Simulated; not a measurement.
# ZnAs7Mn7, PBE: a self-consistent calculation at fixed positions

Program: an electronic-structure code (development build), plane waves with its own PAW datasets. The system is an isolated atom, molecule or cluster in a periodic box.

## Input

Lengths are in Å, energies in eV and positions fractional. Keys for the starting density, mixing and convergence are left out.

```yaml
crystal:
  lattice:
    - [15.980781, 0.0, 0.0]
    - [0.0, 15.988846, 0.0]
    - [0.0, 0.0, 18.574487]
  atoms:
    - { symbol: Zn, position: [0.605871411, 0.386513994, 0.515507059] }
    - { symbol: As, position: [0.541697661, 0.500898577, 0.621933642] }
    - { symbol: Mn, position: [0.562746413, 0.598056288, 0.513572597] }
    - { symbol: Mn, position: [0.41212849, 0.408896715, 0.596649571] }
    - { symbol: As, position: [0.595063497, 0.507017759, 0.403265427] }
    - { symbol: As, position: [0.39335291, 0.309635802, 0.704734932] }
    - { symbol: Mn, position: [0.46660793, 0.41333012, 0.377068957] }
    - { symbol: As, position: [0.445947395, 0.316612454, 0.486746112] }
    - { symbol: Mn, position: [0.617748815, 0.602974177, 0.291908549] }
    - { symbol: As, position: [0.690207935, 0.690364198, 0.53950808] }
    - { symbol: As, position: [0.499891753, 0.322259877, 0.266533293] }
    - { symbol: Mn, position: [0.508755901, 0.591608497, 0.733466707] }
    - { symbol: Mn, position: [0.309792065, 0.410062839, 0.463859488] }
    - { symbol: As, position: [0.330424023, 0.507192594, 0.354180001] }
    - { symbol: Mn, position: [0.406686257, 0.595945845, 0.599122665] }
kpoints:
  mp_grid: { grid: [1, 1, 1], shift: [0.0, 0.0, 0.0] }
magnetization:
  spin_polarized: false
scf:
  occupations: { method: gaussian, width: 0.0805 }
  lower_state_search: "off"
hamiltonian:
  pseudopotentials: { kind: paw }
  xc: pbe
basis:
  ecutwfc: 420
```

## Result

- Free energy: -64566.7795 eV per cell, -4304.4520 eV per atom (its zero depends on the PAW datasets)
- Energy extrapolated to zero smearing: -64566.6098 eV per cell
- Valence electrons: 222
- k-points at the start of the run: 1
- Spin: not polarised

Electrons near each atom are the smooth valence density's integral over a sphere (radii in Å: Zn 1.40, As 1.40, Mn 1.40). The spheres may overlap, only waves up to 11 Å⁻¹ are summed, and the values aren't ionic charges.

| Atom | Electrons |
|---|---|
| Zn 1 | 10.85 |
| As 2 | 13.90 |
| Mn 3 | 14.05 |
| Mn 4 | 14.06 |
| As 5 | 13.86 |
| As 6 | 13.59 |
| Mn 7 | 14.10 |
| As 8 | 13.82 |
| Mn 9 | 13.79 |
| As 10 | 13.59 |
| As 11 | 13.58 |
| Mn 12 | 13.83 |
| Mn 13 | 13.93 |
| As 14 | 13.68 |
| Mn 15 | 13.84 |

Long-wave Fourier components of the smooth valence density, as its integral over the cell times exp(-iG·r), in electrons:

| h k l | d, Å | Re | Im |
|---|---|---|---|
| 0 0 1 | 18.575 | -148 | -1.81 |
| 0 1 0 | 15.989 | -162 | -23.1 |
| 1 0 0 | 15.981 | -172 | -10.2 |
| 0 1 1 | 12.118 | 99.9 | 18.0 |
| 0 1 -1 | 12.118 | 121 | 8.16 |
| 1 0 1 | 12.114 | 119 | 2.20 |
| 1 0 -1 | 12.114 | 102 | 8.19 |
| 1 1 0 | 11.303 | 88.2 | 34.1 |
| 1 -1 0 | 11.303 | 165 | -14.8 |
| 1 1 1 | 9.656 | -47.6 | -22.7 |
| 1 1 -1 | 9.656 | -66.2 | -22.5 |
| 1 -1 1 | 9.656 | -125 | 12.3 |
| 1 -1 -1 | 9.656 | -95.4 | 1.76 |
| 0 0 2 | 9.287 | 24.2 | -3.08 |

This state isn't known to be the ground state.
